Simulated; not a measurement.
# Sc6Sb2Fe, LDA: a self-consistent calculation at fixed positions

Program: an electronic-structure code (development build), plane waves with its own PAW datasets. The cell is strained, with displaced atoms. It was generated, and needn't be a real material.

## Input

Lengths are in Å, energies in eV and positions fractional. Keys for the starting density, mixing and convergence are left out.

```yaml
crystal:
  lattice:
    - [3.820297, 6.644966, 0.00487]
    - [-3.843848, 6.658563, 0.037669]
    - [-0.01702, 0.012745, 3.961915]
  atoms:
    - { symbol: Sc, position: [0.231927, 0.767598, 0.02483] }
    - { symbol: Sc, position: [0.787426, 0.978178, 0.021586] }
    - { symbol: Sc, position: [0.019082, 0.234957, 0.027822] }
    - { symbol: Sb, position: [0.307106, 0.327645, 0.054199] }
    - { symbol: Sb, position: [0.650938, 0.628902, 0.984083] }
    - { symbol: Sc, position: [0.618369, 0.424349, 0.450436] }
    - { symbol: Sc, position: [0.372431, 0.969652, 0.50463] }
    - { symbol: Sc, position: [0.982951, 0.600245, 0.524333] }
    - { symbol: Fe, position: [0.016329, 0.985348, 0.47963] }
kpoints:
  mp_grid: { grid: [3, 3, 5], shift: [0.0, 0.5, 0.5] }
magnetization:
  spin_polarized: false
scf:
  occupations: { method: fermi_dirac, width: 0.0583 }
  lower_state_search: "off"
hamiltonian:
  pseudopotentials: { kind: paw }
  xc: lda
basis:
  ecutwfc: 420
```

## Result

- Free energy: -29629.4291 eV per cell, -3292.1588 eV per atom (its zero depends on the PAW datasets)
- Energy extrapolated to zero smearing: -29629.3766 eV per cell
- Valence electrons: 112
- k-points at the start of the run: 23
- Spin: not polarised

Electrons near each atom are the smooth valence density's integral over a sphere (radii in Å: Sc 1.40, Sb 1.40, Fe 1.40). The spheres may overlap, only waves up to 11 Å⁻¹ are summed, and the values aren't ionic charges.

| Atom | Electrons |
|---|---|
| Sc 1 | 9.76 |
| Sc 2 | 9.54 |
| Sc 3 | 9.72 |
| Sb 4 | 13.29 |
| Sb 5 | 13.49 |
| Sc 6 | 9.65 |
| Sc 7 | 9.55 |
| Sc 8 | 9.47 |
| Fe 9 | 15.79 |

Long-wave Fourier components of the smooth valence density, as its integral over the cell times exp(-iG·r), in electrons:

| h k l | d, Å | Re | Im |
|---|---|---|---|
| 1 1 0 | 6.652 | 9.74 | -9.10 |
| 0 1 0 | 6.651 | 4.14 | 3.64 |
| 1 0 0 | 6.631 | 11.2 | -3.96 |
| 0 0 1 | 3.962 | 8.14 | -8.89 |
| 1 2 0 | 3.844 | 18.0 | 8.57 |
| 2 1 0 | 3.832 | 12.5 | 11.2 |
| 1 -1 0 | 3.832 | 21.7 | -6.42 |
| 0 1 1 | 3.420 | -15.6 | -4.30 |
| 1 1 1 | 3.413 | -7.20 | -2.27 |
| 1 0 -1 | 3.407 | -6.11 | -0.64 |
| 1 0 1 | 3.395 | -11.9 | -0.80 |
| 1 1 -1 | 3.394 | -11.6 | 5.51 |
| 0 1 -1 | 3.388 | -5.21 | -2.97 |
| 2 2 0 | 3.326 | 1.69 | -7.88 |

This state isn't known to be the ground state.
